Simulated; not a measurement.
# Sc2F6, PBE: a self-consistent calculation at fixed positions

Program: an electronic-structure code (development build), plane waves with its own PAW datasets. The cell is strained, with displaced atoms. It was generated, and needn't be a real material.

## Input

Lengths are in Å, energies in eV and positions fractional. Keys for the starting density, mixing and convergence are left out.

```yaml
crystal:
  lattice:
    - [2.660121, 4.429714, 0.113471]
    - [-2.626801, 4.410477, 0.107175]
    - [-0.005544, -2.834187, 4.658937]
  atoms:
    - { symbol: Sc, position: [0.019685, 0.993406, 0.00463] }
    - { symbol: Sc, position: [0.501628, 0.478357, 0.491532] }
    - { symbol: F, position: [0.820503, 0.249429, 0.740402] }
    - { symbol: F, position: [0.646089, 0.848565, 0.73881] }
    - { symbol: F, position: [0.25447, 0.653916, 0.762025] }
    - { symbol: F, position: [0.137094, 0.750904, 0.241471] }
    - { symbol: F, position: [0.358061, 0.159362, 0.263628] }
    - { symbol: F, position: [0.748289, 0.354284, 0.257472] }
kpoints:
  mp_grid: { grid: [4, 4, 4], shift: [0.0, 0.0, 0.0] }
magnetization:
  spin_polarized: false
scf:
  occupations: { method: fermi_dirac, width: 0.0213 }
  lower_state_search: "off"
hamiltonian:
  pseudopotentials: { kind: paw }
  xc: pbe
basis:
  ecutwfc: 420
```

## Result

- Free energy: -9135.9948 eV per cell, -1141.9993 eV per atom (its zero depends on the PAW datasets)
- Energy extrapolated to zero smearing: -9135.9948 eV per cell
- Valence electrons: 64
- k-points at the start of the run: 36
- Spin: not polarised

Electrons near each atom are the smooth valence density's integral over a sphere (radii in Å: Sc 1.40, F 0.96). The spheres may overlap, only waves up to 11 Å⁻¹ are summed, and the values aren't ionic charges.

| Atom | Electrons |
|---|---|
| Sc 1 | 10.37 |
| Sc 2 | 10.72 |
| F 3 | 6.80 |
| F 4 | 6.73 |
| F 5 | 6.78 |
| F 6 | 6.78 |
| F 7 | 6.80 |
| F 8 | 6.78 |

Long-wave Fourier components of the smooth valence density, as its integral over the cell times exp(-iG·r), in electrons:

| h k l | d, Å | Re | Im |
|---|---|---|---|
| 0 0 1 | 4.728 | -0.88 | -0.63 |
| 1 0 0 | 4.368 | -1.33 | 0.20 |
| 0 1 0 | 4.337 | -0.25 | -0.67 |
| 1 1 -1 | 4.159 | 0.61 | -1.21 |
| 1 1 0 | 3.833 | 22.6 | 1.80 |
| 1 0 -1 | 3.784 | 22.7 | -1.05 |
| 0 1 -1 | 3.773 | 21.6 | 1.99 |
| 1 0 1 | 2.834 | 5.82 | -2.95 |
| 0 1 1 | 2.822 | 4.46 | 2.88 |
| 1 1 -2 | 2.701 | 4.80 | -1.15 |
| 1 -1 0 | 2.643 | -2.35 | -3.02 |
| 2 1 -1 | 2.580 | -1.24 | 0.41 |
| 1 2 -1 | 2.564 | -2.67 | 0.92 |
| 1 1 1 | 2.442 | 1.21 | -0.08 |

This state isn't known to be the ground state.
